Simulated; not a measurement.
# Er2Ge2Ti2, r2SCAN: a self-consistent calculation at fixed positions

Program: an electronic-structure code (development build), plane waves with its own PAW datasets. The cell is strained, with displaced atoms. It was generated, and needn't be a real material.

## Input

Lengths are in Å, energies in eV and positions fractional. Keys for the starting density, mixing and convergence are left out.

```yaml
crystal:
  lattice:
    - [4.0086, -0.070774, 0.018916]
    - [-0.070774, 3.892573, -0.04689]
    - [0.035562, -0.088155, 7.436127]
  atoms:
    - { symbol: Er, position: [0.246841, 0.265307, 0.68331] }
    - { symbol: Er, position: [0.763561, 0.799342, 0.36405] }
    - { symbol: Ge, position: [0.198039, 0.175753, 0.222616] }
    - { symbol: Ge, position: [0.783195, 0.74875, 0.757992] }
    - { symbol: Ti, position: [0.664887, 0.197513, 0.001687] }
    - { symbol: Ti, position: [0.189736, 0.658362, 0.997183] }
kpoints:
  mp_grid: { grid: [5, 5, 3], shift: [0.0, 0.0, 0.0] }
magnetization:
  spin_polarized: false
scf:
  occupations: { method: fermi_dirac }
  lower_state_search: standard
hamiltonian:
  pseudopotentials: { kind: paw }
  xc: r2scan
basis:
  ecutwfc: 500
```

## Result

- Free energy: -37810.0162 eV per cell, -6301.6694 eV per atom (its zero depends on the PAW datasets)
- Energy extrapolated to zero smearing: -37809.6096 eV per cell
- Valence electrons: 96
- k-points at the start of the run: 38
- Spin: not polarised

Electrons near each atom are the smooth valence density's integral over a sphere (radii in Å: Er 1.40, Ge 1.40, Ti 1.40). The spheres may overlap, only waves up to 11 Å⁻¹ are summed, and the values aren't ionic charges.

| Atom | Electrons |
|---|---|
| Er 1 | 20.17 |
| Er 2 | 20.10 |
| Ge 3 | 13.45 |
| Ge 4 | 13.42 |
| Ti 5 | 11.11 |
| Ti 6 | 11.18 |

Long-wave Fourier components of the smooth valence density, as its integral over the cell times exp(-iG·r), in electrons:

| h k l | d, Å | Re | Im |
|---|---|---|---|
| 0 0 1 | 7.434 | 3.28 | 3.49 |
| 1 0 0 | 4.006 | 6.56 | -0.34 |
| 0 1 0 | 3.890 | 6.52 | -0.48 |
| 0 0 2 | 3.717 | -17.5 | 1.57 |
| 1 0 1 | 3.540 | 5.01 | -7.55 |
| 1 0 -1 | 3.514 | -8.01 | -3.95 |
| 0 1 -1 | 3.481 | -9.37 | 4.48 |
| 0 1 1 | 3.414 | 2.20 | -15.3 |
| 1 -1 0 | 2.842 | 32.7 | 1.31 |
| 1 1 0 | 2.743 | -33.6 | 12.2 |
| 1 0 2 | 2.737 | -33.0 | 6.43 |
| 0 1 -2 | 2.720 | 21.8 | 1.56 |
| 1 0 -2 | 2.713 | 20.9 | 5.60 |
| 1 -1 1 | 2.676 | -23.5 | -0.76 |

This state isn't known to be the ground state.
